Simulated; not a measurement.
# OsHf, RPBE +U with spin-orbit coupling: a self-consistent calculation at fixed positions

Program: an electronic-structure code (development build), plane waves with its own PAW datasets. The cell is a known structure type with other elements put in, then strained and with its atoms displaced. It was generated, and needn't be a real material.

## Input

Lengths are in Å, energies in eV and positions fractional. Keys for the starting density, mixing and convergence are left out.

```yaml
crystal:
  lattice:
    - [3.329236, -0.000845, -0.020901]
    - [-0.000845, 3.338275, 0.063814]
    - [-0.020901, 0.063814, 3.291253]
  atoms:
    - { symbol: Os, position: [0.991382, 0.042284, 0.975846], spin: 2, spin_axis: [-0.00635, 0.01938, 0.99979] }
    - { symbol: Hf, position: [0.497341, 0.457724, 0.538699] }
kpoints:
  mp_grid: { grid: [5, 5, 6], shift: [0.0, 0.0, 0.5] }
magnetization:
  noncollinear: true
  spin_orbit: true
scf:
  occupations: { method: fermi_dirac }
hamiltonian:
  pseudopotentials: { kind: paw_fr }
  xc: rpbe
  hubbard:
    projectors: all-electron-ortho-atomic
    sites: [{ species: Os, l: d, u_eff: 1.58 }]
basis:
  ecutwfc: 420
```

## Result

- Free energy: -27178.7345 eV per cell, -13589.3672 eV per atom (its zero depends on the PAW datasets)
- Energy extrapolated to zero smearing: -27178.7340 eV per cell
- Valence electrons: 42
- k-points at the start of the run: 150
- Spin: spinor wavefunctions, with every site's spin moment under 0.01 μB

Electrons near each atom are the smooth valence density's integral over a sphere (radii in Å: Os 1.40, Hf 1.40). The spheres may overlap, only waves up to 11 Å⁻¹ are summed, and the values aren't ionic charges.

| Atom | Electrons |
|---|---|
| Os 1 | 14.92 |
| Hf 2 | 24.16 |

Eigenvalues of the Hubbard occupation matrices (spin and orbital together):

- Os 1 5d: 0.56 0.56 0.56 0.57 0.77 0.77 0.83 0.83 0.84 0.84

Long-wave Fourier components of the smooth valence density, as its integral over the cell times exp(-iG·r), in electrons:

| h k l | d, Å | Re | Im |
|---|---|---|---|
| 0 1 0 | 3.336 | -8.18 | -7.60 |
| 1 0 0 | 3.329 | -8.46 | 0.24 |
| 0 0 1 | 3.289 | -8.02 | 6.00 |
| 0 1 1 | 2.389 | 21.4 | -0.45 |
| 1 -1 0 | 2.357 | 20.3 | -1.42 |
| 1 1 0 | 2.356 | 20.3 | 2.59 |
| 1 0 -1 | 2.355 | 20.5 | 3.03 |
| 1 0 1 | 2.325 | 20.2 | -1.83 |
| 0 1 -1 | 2.299 | 18.1 | 4.19 |
| 1 -1 -1 | 1.949 | -7.07 | 0.87 |
| 1 1 1 | 1.932 | -6.95 | -0.74 |
| 1 1 -1 | 1.899 | -5.63 | -7.31 |
| 1 -1 1 | 1.884 | -5.98 | 7.32 |
| 0 2 0 | 1.668 | 11.1 | 3.07 |

This state isn't known to be the ground state.
